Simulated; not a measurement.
# Sn2Tb2Ti2, revPBE: a self-consistent calculation at fixed positions

Program: an electronic-structure code (development build), plane waves with its own PAW datasets. The cell is a known structure type with other elements put in, at an estimated volume. It was generated, and needn't be a real material.

## Input

Lengths are in Å, energies in eV and positions fractional. Keys for the starting density, mixing and convergence are left out.

```yaml
crystal:
  lattice:
    - [4.29003637, 0.0, 0.0]
    - [0.0, 4.29003637, 0.0]
    - [0.0, 0.0, 8.10974218]
  atoms:
    - { symbol: Sn, position: [0.25, 0.25, 0.2427] }
    - { symbol: Sn, position: [0.75, 0.75, 0.7573] }
    - { symbol: Tb, position: [0.25, 0.25, 0.6526] }
    - { symbol: Tb, position: [0.75, 0.75, 0.3474] }
    - { symbol: Ti, position: [0.75, 0.25, 0.0] }
    - { symbol: Ti, position: [0.25, 0.75, 0.0] }
kpoints:
  mp_grid: { grid: [4, 4, 3], shift: [0.5, 0.5, 0.5] }
magnetization:
  spin_polarized: false
scf:
  occupations: { method: fermi_dirac }
  lower_state_search: "off"
hamiltonian:
  pseudopotentials: { kind: paw }
  xc: revpbe
basis:
  ecutwfc: 420
```

## Result

- Free energy: -36962.1306 eV per cell, -6160.3551 eV per atom (its zero depends on the PAW datasets)
- Energy extrapolated to zero smearing: -36961.2148 eV per cell
- Valence electrons: 90
- k-points at the start of the run: 6
- Spin: not polarised

Electrons near each atom are the smooth valence density's integral over a sphere (radii in Å: Sn 1.40, Tb 1.40, Ti 1.40). The spheres may overlap, only waves up to 11 Å⁻¹ are summed, and the values aren't ionic charges.

| Atom | Electrons |
|---|---|
| Sn 1 | 12.50 |
| Sn 2 | 12.50 |
| Tb 3 | 16.84 |
| Tb 4 | 16.84 |
| Ti 5 | 10.71 |
| Ti 6 | 10.71 |

Long-wave Fourier components of the smooth valence density, as its integral over the cell times exp(-iG·r), in electrons:

| h k l | d, Å | Re | Im |
|---|---|---|---|
| 0 0 1 | 8.110 | 3.31 | 0.00 |
| 0 0 2 | 4.055 | -12.2 | 0.00 |
| 0 1 1 | 3.792 | 2.71 | 0.00 |
| 0 1 -1 | 3.792 | -2.71 | 0.00 |
| 1 0 1 | 3.792 | 2.71 | 0.00 |
| 1 0 -1 | 3.792 | -2.71 | 0.00 |
| 1 1 0 | 3.034 | -25.5 | 0.00 |
| 1 -1 0 | 3.034 | 25.5 | 0.00 |
| 0 1 2 | 2.947 | -22.9 | 0.00 |
| 0 1 -2 | 2.947 | 22.9 | 0.00 |
| 1 0 2 | 2.947 | -22.9 | 0.00 |
| 1 0 -2 | 2.947 | 22.9 | 0.00 |
| 1 1 1 | 2.841 | 25.9 | 0.00 |
| 1 1 -1 | 2.841 | 25.9 | 0.00 |

This state isn't known to be the ground state.
